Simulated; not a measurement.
# O7InW2NRb, LDA: a self-consistent calculation at fixed positions

Program: an electronic-structure code (development build), plane waves with its own PAW datasets. The cell is a crystal's, with a point defect. It was generated, and needn't be a real material.

## Input

Lengths are in Å, energies in eV and positions fractional. Keys for the starting density, mixing and convergence are left out.

```yaml
crystal:
  lattice:
    - [6.199386, -0.234548, -0.168527]
    - [-3.302818, 5.114663, 0.054894]
    - [-0.219258, -0.044122, 7.639691]
  atoms:
    - { symbol: O, position: [0.3125, 0.661718, 0.489169] }
    - { symbol: O, position: [0.663784, 0.341128, 0.471148] }
    - { symbol: In, position: [0.991289, 0.033705, 0.990755] }
    - { symbol: W, position: [0.326752, 0.680386, 0.2546] }
    - { symbol: W, position: [0.644197, 0.321369, 0.750817] }
    - { symbol: "N", position: [0.165097, 0.857485, 0.187826] }
    - { symbol: O, position: [0.161868, 0.31147, 0.181999] }
    - { symbol: O, position: [0.70785, 0.885331, 0.213401] }
    - { symbol: O, position: [0.845823, 0.14909, 0.806065] }
    - { symbol: O, position: [0.283353, 0.125838, 0.798243] }
    - { symbol: O, position: [0.840471, 0.669711, 0.794212] }
    - { symbol: Rb, position: [0.994279, 0.980381, 0.491063] }
kpoints:
  mp_grid: { grid: [4, 4, 3], shift: [0.5, 0.5, 0.0] }
magnetization:
  spin_polarized: false
scf:
  occupations: { method: fermi_dirac }
  lower_state_search: "off"
hamiltonian:
  pseudopotentials: { kind: paw }
  xc: lda
basis:
  ecutwfc: 420
```

## Result

- Free energy: -33143.8844 eV per cell, -2761.9904 eV per atom (its zero depends on the PAW datasets)
- Energy extrapolated to zero smearing: -33143.7813 eV per cell
- Valence electrons: 97
- k-points at the start of the run: 24
- Spin: not polarised

Electrons near each atom are the smooth valence density's integral over a sphere (radii in Å: O 0.95, In 1.40, W 1.40, N 1.02, Rb 1.40). The spheres may overlap, only waves up to 11 Å⁻¹ are summed, and the values aren't ionic charges.

| Atom | Electrons |
|---|---|
| O 1 | 5.59 |
| O 2 | 5.34 |
| In 3 | 11.69 |
| W 4 | 13.11 |
| W 5 | 12.81 |
| N 6 | 4.66 |
| O 7 | 5.66 |
| O 8 | 5.56 |
| O 9 | 5.60 |
| O 10 | 5.62 |
| O 11 | 5.69 |
| Rb 12 | 7.49 |

Long-wave Fourier components of the smooth valence density, as its integral over the cell times exp(-iG·r), in electrons:

| h k l | d, Å | Re | Im |
|---|---|---|---|
| 0 0 1 | 7.630 | 2.74 | -0.13 |
| 1 -1 0 | 5.447 | 7.80 | 1.65 |
| 1 0 0 | 5.075 | 9.13 | -0.08 |
| 0 1 0 | 4.986 | 10.9 | -2.74 |
| 1 -1 -1 | 4.524 | -13.8 | 1.42 |
| 1 -1 1 | 4.348 | 35.3 | 5.90 |
| 1 0 -1 | 4.335 | 33.0 | -0.66 |
| 0 1 -1 | 4.202 | -10.3 | -4.72 |
| 0 1 1 | 4.146 | 33.1 | -3.98 |
| 1 0 1 | 4.124 | -9.65 | 0.83 |
| 0 0 2 | 3.815 | -16.9 | 4.56 |
| 1 -1 -2 | 3.188 | 5.55 | 2.18 |
| 1 0 -2 | 3.132 | 16.7 | -0.88 |
| 2 -1 0 | 3.089 | 27.3 | 5.58 |

This state isn't known to be the ground state.
